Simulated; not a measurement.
# Mg8Ca4, r2SCAN: a self-consistent calculation at fixed positions

Program: an electronic-structure code (development build), plane waves with its own PAW datasets. The cell is strained, with displaced atoms. It was generated, and needn't be a real material.

## Input

Lengths are in Å, energies in eV and positions fractional. Keys for the starting density, mixing and convergence are left out.

```yaml
crystal:
  lattice:
    - [3.032313, 5.400144, 0.11368]
    - [-3.262563, 5.533079, 0.245359]
    - [-0.213614, 0.336275, 10.640859]
  atoms:
    - { symbol: Mg, position: [0.90677, 0.005229, 0.021948] }
    - { symbol: Mg, position: [0.024071, 0.000698, 0.519658] }
    - { symbol: Mg, position: [0.759268, 0.901556, 0.234509] }
    - { symbol: Mg, position: [0.183136, 0.639241, 0.724586] }
    - { symbol: Mg, position: [0.273477, 0.857944, 0.239547] }
    - { symbol: Mg, position: [0.149585, 0.211771, 0.751869] }
    - { symbol: Mg, position: [0.846048, 0.256373, 0.268583] }
    - { symbol: Mg, position: [0.616096, 0.150672, 0.757308] }
    - { symbol: Ca, position: [0.360383, 0.360685, 0.031313] }
    - { symbol: Ca, position: [0.643488, 0.638704, 0.581675] }
    - { symbol: Ca, position: [0.371913, 0.320637, 0.43828] }
    - { symbol: Ca, position: [0.601425, 0.632346, 0.952874] }
kpoints:
  mp_grid: { grid: [4, 3, 2], shift: [0.0, 0.5, 0.5] }
magnetization:
  spin_polarized: false
scf:
  occupations: { method: fermi_dirac }
  lower_state_search: "off"
hamiltonian:
  pseudopotentials: { kind: paw }
  xc: r2scan
basis:
  ecutwfc: 500
```

## Result

- Free energy: -22696.2063 eV per cell, -1891.3505 eV per atom (its zero depends on the PAW datasets)
- Energy extrapolated to zero smearing: -22696.0780 eV per cell
- Valence electrons: 120
- k-points at the start of the run: 12
- Spin: not polarised

Electrons near each atom are the smooth valence density's integral over a sphere (radii in Å: Mg 1.40, Ca 1.40). The spheres may overlap, only waves up to 11 Å⁻¹ are summed, and the values aren't ionic charges.

| Atom | Electrons |
|---|---|
| Mg 1 | 8.92 |
| Mg 2 | 8.83 |
| Mg 3 | 8.92 |
| Mg 4 | 8.88 |
| Mg 5 | 8.86 |
| Mg 6 | 8.84 |
| Mg 7 | 8.92 |
| Mg 8 | 8.86 |
| Ca 9 | 8.40 |
| Ca 10 | 8.32 |
| Ca 11 | 8.31 |
| Ca 12 | 8.35 |

Long-wave Fourier components of the smooth valence density, as its integral over the cell times exp(-iG·r), in electrons:

| h k l | d, Å | Re | Im |
|---|---|---|---|
| 0 0 1 | 10.618 | 0.78 | 1.84 |
| 0 1 0 | 5.545 | 12.4 | -7.47 |
| 1 1 0 | 5.455 | 18.6 | 8.46 |
| 1 0 0 | 5.355 | 0.41 | 0.70 |
| 0 0 2 | 5.309 | -10.9 | -6.92 |
| 0 1 1 | 5.055 | 3.28 | -11.2 |
| 1 1 1 | 4.981 | -2.28 | -2.38 |
| 0 1 -1 | 4.786 | -3.71 | 13.2 |
| 1 0 -1 | 4.785 | -13.6 | 8.31 |
| 1 0 1 | 4.777 | 4.93 | 2.27 |
| 1 1 -1 | 4.732 | 3.44 | 13.8 |
| 0 1 2 | 3.969 | 0.73 | -0.39 |
| 1 1 2 | 3.930 | 5.17 | -3.23 |
| 1 0 -2 | 3.774 | -6.15 | 7.57 |

This state isn't known to be the ground state.
